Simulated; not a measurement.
# Cr2RhMn, revPBE: a self-consistent calculation at fixed positions

Program: an electronic-structure code (development build), plane waves with its own PAW datasets. The cell is a known structure type with other elements put in, at an estimated volume, with no exact symmetry. It was generated, and needn't be a real material.

## Input

Lengths are in Å, energies in eV and positions fractional. Keys for the starting density, mixing and convergence are left out.

```yaml
crystal:
  lattice:
    - [0.25571608, 3.23555299, 3.28114641]
    - [3.17212631, 0.1230416, 3.07922176]
    - [3.16669729, 2.88846601, 0.16425301]
  atoms:
    - { symbol: Cr, position: [0.965507243, 0.038187038, 0.0187868], spin: 2.21, spin_axis: [0.0, 0.0, 1.0] }
    - { symbol: Cr, position: [0.216840038, 0.249733253, 0.282189311], spin: 2.21, spin_axis: [0.97814, 0.0, -0.20795] }
    - { symbol: Rh, position: [0.498145525, 0.509616322, 0.498292552] }
    - { symbol: Mn, position: [0.743299187, 0.767549884, 0.762237719], spin: 3.32, spin_axis: [-0.40682, 0.0, -0.91351] }
kpoints:
  mp_grid: { grid: [5, 5, 5], shift: [0.5, 0.5, 0.5] }
magnetization:
  noncollinear: true
  spin_orbit: false
scf:
  occupations: { method: fermi_dirac }
hamiltonian:
  pseudopotentials: { kind: paw }
  xc: revpbe
basis:
  ecutwfc: 420
```

## Result

The moments were held by a constraint that the input above leaves out: spin_locking {"lock_directions": true}.

- Free energy: -17071.5267 eV per cell, -4267.8817 eV per atom (its zero depends on the PAW datasets)
- Energy extrapolated to zero smearing: -17071.4523 eV per cell
- Valence electrons: 60
- k-points at the start of the run: 63
- Spin: spinor wavefunctions
- Total spin moment of the cell: about (1.2, 0.0, -1.3) μB

Electrons near each atom are the smooth valence density's integral over a sphere (radii in Å: Cr 1.40, Rh 1.40, Mn 1.40). The spheres may overlap, only waves up to 11 Å⁻¹ are summed, and the values aren't ionic charges. The spin moments are the program's own, under a smooth weight round each atom that overlaps its neighbours', so an atom can show some of a neighbour's spin and they needn't add up to the total.

| Atom | Electrons | Spin moment (x, y, z), μB |
|---|---|---|
| Cr 1 | 13.41 | 0.02, 0.00, 2.17 |
| Cr 2 | 13.44 | 2.25, 0.00, -0.44 |
| Rh 3 | 16.42 | 0.02, 0.00, -0.24 |
| Mn 4 | 14.59 | -1.25, 0.00, -2.75 |

Long-wave Fourier components of the smooth valence density, as its integral over the cell times exp(-iG·r), in electrons:

| h k l | d, Å | Re | Im |
|---|---|---|---|
| 1 1 1 | 3.719 | -3.72 | -1.93 |
| 1 0 0 | 3.632 | -0.35 | 3.37 |
| 0 1 0 | 3.384 | -0.69 | -0.76 |
| 0 0 1 | 3.319 | -2.86 | -0.12 |
| 1 1 0 | 3.078 | 0.62 | -2.05 |
| 0 1 1 | 3.042 | 0.12 | -0.02 |
| 1 0 1 | 2.980 | 0.27 | 1.48 |
| 2 1 1 | 2.306 | 31.6 | 1.11 |
| 1 2 1 | 2.200 | 29.5 | -5.44 |
| 1 0 -1 | 2.129 | 28.2 | 6.06 |
| 1 -1 0 | 2.129 | 28.3 | 6.27 |
| 1 1 2 | 2.129 | 28.7 | -5.10 |
| 0 1 -1 | 2.007 | 27.1 | -0.18 |
| 2 2 1 | 1.943 | 2.93 | 0.36 |
